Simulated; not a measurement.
# Pt3CeMg2, PBE +U: a self-consistent calculation at fixed positions

Program: an electronic-structure code (development build), plane waves with its own PAW datasets. The cell is a known structure type with other elements put in, at an estimated volume. It was generated, and needn't be a real material.

## Input

Lengths are in Å, energies in eV and positions fractional. Keys for the starting density, mixing and convergence are left out.

```yaml
crystal:
  lattice:
    - [5.616158, 0.0, 0.0]
    - [-2.808079, 4.863738, 0.0]
    - [0.0, 0.0, 3.973877]
  atoms:
    - { symbol: Pt, position: [0.5, 0.0, 0.5] }
    - { symbol: Pt, position: [0.5, 0.5, 0.5] }
    - { symbol: Pt, position: [0.0, 0.5, 0.5] }
    - { symbol: Ce, position: [0.0, 0.0, 0.0] }
    - { symbol: Mg, position: [0.3333, 0.6667, 0.0] }
    - { symbol: Mg, position: [0.6666, 0.3333, 0.0] }
kpoints:
  mp_grid: { grid: [4, 4, 5], shift: [0.0, 0.0, 0.5] }
magnetization:
  spin_polarized: false
scf:
  occupations: { method: fermi_dirac }
hamiltonian:
  pseudopotentials: { kind: paw }
  xc: pbe
  hubbard:
    projectors: all-electron-ortho-atomic
    sites: [{ species: Pt, l: d, u_eff: 3.8 }]
basis:
  ecutwfc: 420
```

## Result

- Free energy: -47992.8898 eV per cell, -7998.8150 eV per atom (its zero depends on the PAW datasets)
- Energy extrapolated to zero smearing: -47992.7174 eV per cell
- Valence electrons: 86
- k-points at the start of the run: 21
- Spin: not polarised

Electrons near each atom are the smooth valence density's integral over a sphere (radii in Å: Pt 1.40, Ce 1.40, Mg 1.40). The spheres may overlap, only waves up to 11 Å⁻¹ are summed, and the values aren't ionic charges.

| Atom | Electrons |
|---|---|
| Pt 1 | 17.20 |
| Pt 2 | 17.20 |
| Pt 3 | 17.20 |
| Ce 4 | 9.23 |
| Mg 5 | 9.62 |
| Mg 6 | 9.62 |

Eigenvalues of the Hubbard occupation matrices (for one spin):

- Pt 1 5d: 0.90 0.92 0.94 0.96 0.97
- Pt 2 5d: 0.90 0.92 0.94 0.96 0.97
- Pt 3 5d: 0.90 0.92 0.94 0.96 0.97

Long-wave Fourier components of the smooth valence density, as its integral over the cell times exp(-iG·r), in electrons:

| h k l | d, Å | Re | Im |
|---|---|---|---|
| 0 1 0 | 4.864 | -15.4 | 0.00 |
| 1 0 0 | 4.864 | -15.4 | 0.00 |
| 1 -1 0 | 4.864 | -15.4 | 0.00 |
| 0 0 1 | 3.974 | -17.7 | 0.00 |
| 0 1 1 | 3.077 | 8.70 | 0.00 |
| 0 1 -1 | 3.077 | 8.70 | 0.00 |
| 1 0 1 | 3.077 | 8.69 | 0.00 |
| 1 0 -1 | 3.077 | 8.69 | 0.00 |
| 1 -1 1 | 3.077 | 8.69 | 0.00 |
| 1 -1 -1 | 3.077 | 8.69 | 0.00 |
| 1 1 0 | 2.808 | 7.53 | 0.00 |
| 1 -2 0 | 2.808 | 7.53 | 0.00 |
| 2 -1 0 | 2.808 | 7.53 | 0.01 |
| 0 2 0 | 2.432 | 22.4 | 0.00 |

This state isn't known to be the ground state.
